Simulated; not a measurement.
# Au2H4S8, r2SCAN: a self-consistent calculation at fixed positions

Program: an electronic-structure code (development build), plane waves with its own PAW datasets. The cell is a known structure type with other elements put in, at an estimated volume. It was generated, and needn't be a real material.

## Input

Lengths are in Å, energies in eV and positions fractional. Keys for the starting density, mixing and convergence are left out.

```yaml
crystal:
  lattice:
    - [0.0, 4.829101, 4.829101]
    - [4.829101, 0.0, 4.829101]
    - [4.829101, 4.829101, 0.0]
  atoms:
    - { symbol: Au, position: [0.125, 0.125, 0.125] }
    - { symbol: Au, position: [0.875, 0.875, 0.875] }
    - { symbol: H, position: [0.5, 0.5, 0.5] }
    - { symbol: H, position: [0.0, 0.5, 0.5] }
    - { symbol: H, position: [0.5, 0.5, 0.0] }
    - { symbol: H, position: [0.5, 0.0, 0.5] }
    - { symbol: S, position: [0.25525, 0.25525, 0.25525] }
    - { symbol: S, position: [0.26575, 0.74475, 0.74475] }
    - { symbol: S, position: [0.25525, 0.25525, 0.73425] }
    - { symbol: S, position: [0.74475, 0.26575, 0.74475] }
    - { symbol: S, position: [0.73425, 0.25525, 0.25525] }
    - { symbol: S, position: [0.74475, 0.74475, 0.74475] }
    - { symbol: S, position: [0.25525, 0.73425, 0.25525] }
    - { symbol: S, position: [0.74475, 0.74475, 0.26575] }
kpoints:
  mp_grid: { grid: [3, 3, 3], shift: [0.0, 0.0, 0.0] }
magnetization:
  spin_polarized: false
scf:
  occupations: { method: fermi_dirac }
  lower_state_search: "off"
hamiltonian:
  pseudopotentials: { kind: paw }
  xc: r2scan
basis:
  ecutwfc: 500
```

## Result

- Free energy: -33620.9865 eV per cell, -2401.4990 eV per atom (its zero depends on the PAW datasets)
- Energy extrapolated to zero smearing: -33620.8409 eV per cell
- Valence electrons: 90
- k-points at the start of the run: 4
- Spin: not polarised

Electrons near each atom are the smooth valence density's integral over a sphere (radii in Å: Au 1.40, H 0.66, S 1.32). The spheres may overlap, only waves up to 11 Å⁻¹ are summed, and the values aren't ionic charges.

| Atom | Electrons |
|---|---|
| Au 1 | 18.52 |
| Au 2 | 18.52 |
| H 3 | 0.40 |
| H 4 | 0.40 |
| H 5 | 0.40 |
| H 6 | 0.40 |
| S 7 | 5.22 |
| S 8 | 5.22 |
| S 9 | 5.22 |
| S 10 | 5.22 |
| S 11 | 5.22 |
| S 12 | 5.22 |
| S 13 | 5.22 |
| S 14 | 5.22 |

Long-wave Fourier components of the smooth valence density, as its integral over the cell times exp(-iG·r), in electrons:

| h k l | d, Å | Re | Im |
|---|---|---|---|
| 0 0 1 | 5.576 | 19.4 | 0.00 |
| 0 1 0 | 5.576 | 19.4 | 0.00 |
| 1 0 0 | 5.576 | 19.4 | 0.00 |
| 1 1 1 | 5.576 | -19.4 | 0.00 |
| 0 1 -1 | 3.415 | 25.5 | 0.00 |
| 1 0 -1 | 3.415 | 25.5 | 0.00 |
| 1 1 2 | 3.415 | -25.5 | 0.00 |
| 1 2 1 | 3.415 | -25.5 | 0.00 |
| 1 -1 0 | 3.415 | 25.5 | 0.00 |
| 2 1 1 | 3.415 | -25.5 | 0.00 |
| 0 1 2 | 2.912 | -16.7 | 0.00 |
| 0 2 1 | 2.912 | -16.7 | 0.00 |
| 1 0 2 | 2.912 | -16.7 | 0.00 |
| 1 1 -1 | 2.912 | 16.7 | 0.00 |

This state isn't known to be the ground state.
